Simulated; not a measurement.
# Gd2N2, r2SCAN: a self-consistent calculation at fixed positions

Program: an electronic-structure code (development build), plane waves with its own PAW datasets. The cell is a known structure type with other elements put in, at an estimated volume. It was generated, and needn't be a real material.

## Input

Lengths are in Å, energies in eV and positions fractional. Keys for the starting density, mixing and convergence are left out.

```yaml
crystal:
  lattice:
    - [4.83332465, 2.41666233, 2.41666233]
    - [2.41666233, 4.83332465, 2.41666233]
    - [2.41666233, 2.41666233, 4.83332465]
  atoms:
    - { symbol: Gd, position: [0.0, 0.0, 0.0], spin: 7.0 }
    - { symbol: Gd, position: [0.5, 0.5, 0.5], spin: 7.0 }
    - { symbol: "N", position: [0.25, 0.25, 0.25] }
    - { symbol: "N", position: [0.75, 0.75, 0.75] }
kpoints:
  mp_grid: { grid: [6, 6, 6], shift: [0.5, 0.5, 0.5] }
magnetization:
  spin_polarized: true
scf:
  occupations: { method: fermi_dirac }
hamiltonian:
  pseudopotentials: { kind: paw }
  xc: r2scan
basis:
  ecutwfc: 500
```

## Result

- Free energy: -19468.9723 eV per cell, -4867.2431 eV per atom (its zero depends on the PAW datasets)
- Energy extrapolated to zero smearing: -19468.9680 eV per cell
- Valence electrons: 46
- k-points at the start of the run: 28
- Spin: collinear
- Total spin moment of the cell: about 14.0 μB

Electrons near each atom are the smooth valence density's integral over a sphere (radii in Å: Gd 1.40, N 1.02). The spheres may overlap, only waves up to 11 Å⁻¹ are summed, and the values aren't ionic charges. The spin moments are the program's own, from other spheres that don't overlap.

| Atom | Electrons | Spin moment, μB |
|---|---|---|
| Gd 1 | 15.97 | 6.90 |
| Gd 2 | 15.97 | 6.90 |
| N 3 | 4.93 | -0.15 |
| N 4 | 4.93 | -0.15 |

Long-wave Fourier components of the smooth valence density, as its integral over the cell times exp(-iG·r), in electrons:

| h k l | d, Å | Re | Im |
|---|---|---|---|
| 2 2 2 | 2.791 | 12.9 | 0.00 |
| 0 1 1 | 2.791 | 12.9 | 0.00 |
| 1 0 1 | 2.791 | 12.9 | 0.00 |
| 1 1 0 | 2.791 | 12.9 | 0.00 |
| 1 2 1 | 2.417 | 22.6 | 0.00 |
| 1 1 2 | 2.417 | 22.6 | 0.00 |
| 2 1 1 | 2.417 | 22.6 | 0.00 |
| 3 2 3 | 1.709 | 12.6 | 0.00 |
| 2 3 3 | 1.709 | 12.6 | 0.00 |
| 3 3 2 | 1.709 | 12.6 | 0.00 |
| 0 1 -1 | 1.709 | 12.6 | 0.00 |
| 1 0 -1 | 1.709 | 12.6 | 0.00 |
| 1 -1 0 | 1.709 | 12.6 | 0.00 |
| 3 3 4 | 1.457 | 4.86 | 0.00 |

This state isn't known to be the ground state.
